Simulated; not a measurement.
# SnLi2Au, r2SCAN: a self-consistent calculation at fixed positions

Program: an electronic-structure code (development build), plane waves with its own PAW datasets. The cell matches entry 1510220 of the Crystallography Open Database, at 1.034 times its volume per atom.

## Input

Lengths are in Å, energies in eV and positions fractional. Keys for the starting density, mixing and convergence are left out.

```yaml
crystal:
  lattice:
    - [0.0, 3.255363, 3.255363]
    - [3.255363, 0.0, 3.255363]
    - [3.255363, 3.255363, 0.0]
  atoms:
    - { symbol: Sn, position: [0.0, 0.0, 0.0] }
    - { symbol: Li, position: [0.5, 0.5, 0.5] }
    - { symbol: Li, position: [0.25, 0.25, 0.25] }
    - { symbol: Au, position: [0.75, 0.75, 0.75] }
kpoints:
  mp_grid: { grid: [5, 5, 5], shift: [0.0, 0.0, 0.0] }
magnetization:
  spin_polarized: false
scf:
  occupations: { method: fermi_dirac }
  lower_state_search: "off"
hamiltonian:
  pseudopotentials: { kind: paw }
  xc: r2scan
basis:
  ecutwfc: 500
```

## Result

- Free energy: -19614.6702 eV per cell, -4903.6676 eV per atom (its zero depends on the PAW datasets)
- Energy extrapolated to zero smearing: -19614.6561 eV per cell
- Valence electrons: 39
- k-points at the start of the run: 10
- Spin: not polarised

Electrons near each atom are the smooth valence density's integral over a sphere (radii in Å: Sn 1.40, Li 1.40, Au 1.40). The spheres may overlap, only waves up to 11 Å⁻¹ are summed, and the values aren't ionic charges.

| Atom | Electrons |
|---|---|
| Sn 1 | 12.33 |
| Li 2 | 2.70 |
| Li 3 | 2.70 |
| Au 4 | 17.93 |

Long-wave Fourier components of the smooth valence density, as its integral over the cell times exp(-iG·r), in electrons:

| h k l | d, Å | Re | Im |
|---|---|---|---|
| 0 1 0 | 3.759 | 7.57 | 11.8 |
| 1 0 0 | 3.759 | 7.57 | 11.8 |
| 1 1 1 | 3.759 | 7.57 | -11.8 |
| 0 0 1 | 3.759 | 7.57 | 11.8 |
| 0 1 1 | 3.255 | -3.81 | 0.00 |
| 1 0 1 | 3.255 | -3.81 | 0.00 |
| 1 1 0 | 3.255 | -3.81 | 0.00 |
| 1 1 2 | 2.302 | 18.0 | 0.00 |
| 1 2 1 | 2.302 | 18.0 | 0.00 |
| 1 -1 0 | 2.302 | 18.0 | 0.00 |
| 2 1 1 | 2.302 | 18.0 | 0.00 |
| 0 1 -1 | 2.302 | 18.0 | 0.00 |
| 1 0 -1 | 2.302 | 18.0 | 0.00 |
| 1 2 2 | 1.963 | 3.60 | 5.29 |

This state isn't known to be the ground state.
